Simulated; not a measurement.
# PtSnHf, r2SCAN: a self-consistent calculation at fixed positions

Program: an electronic-structure code (development build), plane waves with its own PAW datasets. The cell matches entry 1522662 of the Crystallography Open Database, at 0.990 times its volume per atom.

## Input

Lengths are in Å, energies in eV and positions fractional. Keys for the starting density, mixing and convergence are left out.

```yaml
crystal:
  lattice:
    - [0.0, 3.144652, 3.144652]
    - [3.144652, 0.0, 3.144652]
    - [3.144652, 3.144652, 0.0]
  atoms:
    - { symbol: Pt, position: [0.5, 0.5, 0.5] }
    - { symbol: Sn, position: [0.0, 0.0, 0.0] }
    - { symbol: Hf, position: [0.25, 0.25, 0.25] }
kpoints:
  mp_grid: { grid: [5, 5, 5], shift: [0.0, 0.0, 0.0] }
magnetization:
  spin_polarized: false
scf:
  occupations: { method: tetrahedron }
  lower_state_search: "off"
hamiltonian:
  pseudopotentials: { kind: paw }
  xc: r2scan
basis:
  ecutwfc: 500
```

## Result

- Free energy: -34309.1748 eV per cell, -11436.3916 eV per atom (its zero depends on the PAW datasets)
- Valence electrons: 58
- k-points at the start of the run: 10
- Spin: not polarised

Electrons near each atom are the smooth valence density's integral over a sphere (radii in Å: Pt 1.40, Sn 1.40, Hf 1.40). The spheres may overlap, only waves up to 11 Å⁻¹ are summed, and the values aren't ionic charges.

| Atom | Electrons |
|---|---|
| Pt 1 | 17.11 |
| Sn 2 | 12.55 |
| Hf 3 | 24.28 |

Long-wave Fourier components of the smooth valence density, as its integral over the cell times exp(-iG·r), in electrons:

| h k l | d, Å | Re | Im |
|---|---|---|---|
| 0 0 1 | 3.631 | -3.22 | -19.4 |
| 0 1 0 | 3.631 | -3.22 | -19.4 |
| 1 0 0 | 3.631 | -3.22 | -19.4 |
| 1 1 1 | 3.631 | -3.22 | 19.4 |
| 0 1 1 | 3.145 | 1.90 | 0.00 |
| 1 0 1 | 3.145 | 1.90 | 0.00 |
| 1 1 0 | 3.145 | 1.90 | 0.00 |
| 0 1 -1 | 2.224 | 27.2 | 0.00 |
| 1 0 -1 | 2.224 | 27.2 | 0.00 |
| 1 1 2 | 2.224 | 27.2 | 0.00 |
| 1 2 1 | 2.224 | 27.2 | 0.00 |
| 1 -1 0 | 2.224 | 27.2 | 0.00 |
| 2 1 1 | 2.224 | 27.2 | 0.00 |
| 0 1 2 | 1.896 | -0.91 | 11.3 |

This state isn't known to be the ground state.
